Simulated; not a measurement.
# Lu7Te2Pd2, PBE: a self-consistent calculation at fixed positions

Program: an electronic-structure code (development build), plane waves with its own PAW datasets. The cell matches entry 4344166 of the Crystallography Open Database, at 0.983 times its volume per atom.

## Input

Lengths are in Å, energies in eV and positions fractional. Keys for the starting density, mixing and convergence are left out.

```yaml
crystal:
  lattice:
    - [-1.931003, 7.551796, 4.697277]
    - [3.862006, 0.0, 0.0]
    - [1.931003, 7.551796, -4.697277]
  atoms:
    - { symbol: Lu, position: [0.0008, 0.0008, 0.9992] }
    - { symbol: Te, position: [0.2673, 0.7673, 0.7327] }
    - { symbol: Lu, position: [0.9094, 0.2657, 0.378] }
    - { symbol: Lu, position: [0.622, 0.2657, 0.0906] }
    - { symbol: Pd, position: [0.696, 0.9325, 0.831] }
    - { symbol: Pd, position: [0.169, 0.9325, 0.304] }
    - { symbol: Lu, position: [0.3102, 0.6267, 0.0568] }
    - { symbol: Lu, position: [0.9432, 0.6267, 0.6898] }
    - { symbol: Lu, position: [0.2868, 0.4172, 0.4524] }
    - { symbol: Lu, position: [0.5476, 0.4172, 0.7132] }
    - { symbol: Te, position: [0.6611, 0.6611, 0.3389] }
kpoints:
  mp_grid: { grid: [3, 5, 3], shift: [0.5, 0.5, 0.5] }
magnetization:
  spin_polarized: false
scf:
  occupations: { method: fermi_dirac }
  lower_state_search: "off"
hamiltonian:
  pseudopotentials: { kind: paw }
  xc: pbe
basis:
  ecutwfc: 420
```

## Result

- Free energy: -131041.4086 eV per cell, -11912.8553 eV per atom (its zero depends on the PAW datasets)
- Energy extrapolated to zero smearing: -131041.2716 eV per cell
- Valence electrons: 243
- k-points at the start of the run: 16
- Spin: not polarised

Electrons near each atom are the smooth valence density's integral over a sphere (radii in Å: Lu 1.40, Te 1.40, Pd 1.40). The spheres may overlap, only waves up to 11 Å⁻¹ are summed, and the values aren't ionic charges.

| Atom | Electrons |
|---|---|
| Lu 1 | 22.76 |
| Te 2 | 14.31 |
| Lu 3 | 22.86 |
| Lu 4 | 22.86 |
| Pd 5 | 17.45 |
| Pd 6 | 17.45 |
| Lu 7 | 22.91 |
| Lu 8 | 22.91 |
| Lu 9 | 22.92 |
| Lu 10 | 22.92 |
| Te 11 | 14.32 |

Long-wave Fourier components of the smooth valence density, as its integral over the cell times exp(-iG·r), in electrons:

| h k l | d, Å | Re | Im |
|---|---|---|---|
| 0 0 1 | 7.977 | 5.11 | 1.68 |
| 1 0 0 | 7.977 | 5.11 | -1.68 |
| 1 0 1 | 7.552 | -26.0 | 0.00 |
| 1 0 -1 | 4.697 | 2.25 | 16.2 |
| 1 0 2 | 4.438 | 2.61 | -1.78 |
| 2 0 1 | 4.438 | 2.61 | 1.78 |
| 0 0 2 | 3.989 | -6.58 | 6.38 |
| 2 0 0 | 3.989 | -6.58 | -6.38 |
| 2 0 2 | 3.776 | -9.19 | 0.00 |
| 0 1 1 | 3.742 | 8.29 | 0.00 |
| 1 -1 0 | 3.742 | 8.29 | 0.00 |
| 0 1 0 | 3.572 | -24.4 | 1.31 |
| 1 -1 -1 | 3.572 | -24.4 | 1.31 |
| 0 1 2 | 3.229 | 11.1 | -0.66 |

This state isn't known to be the ground state.
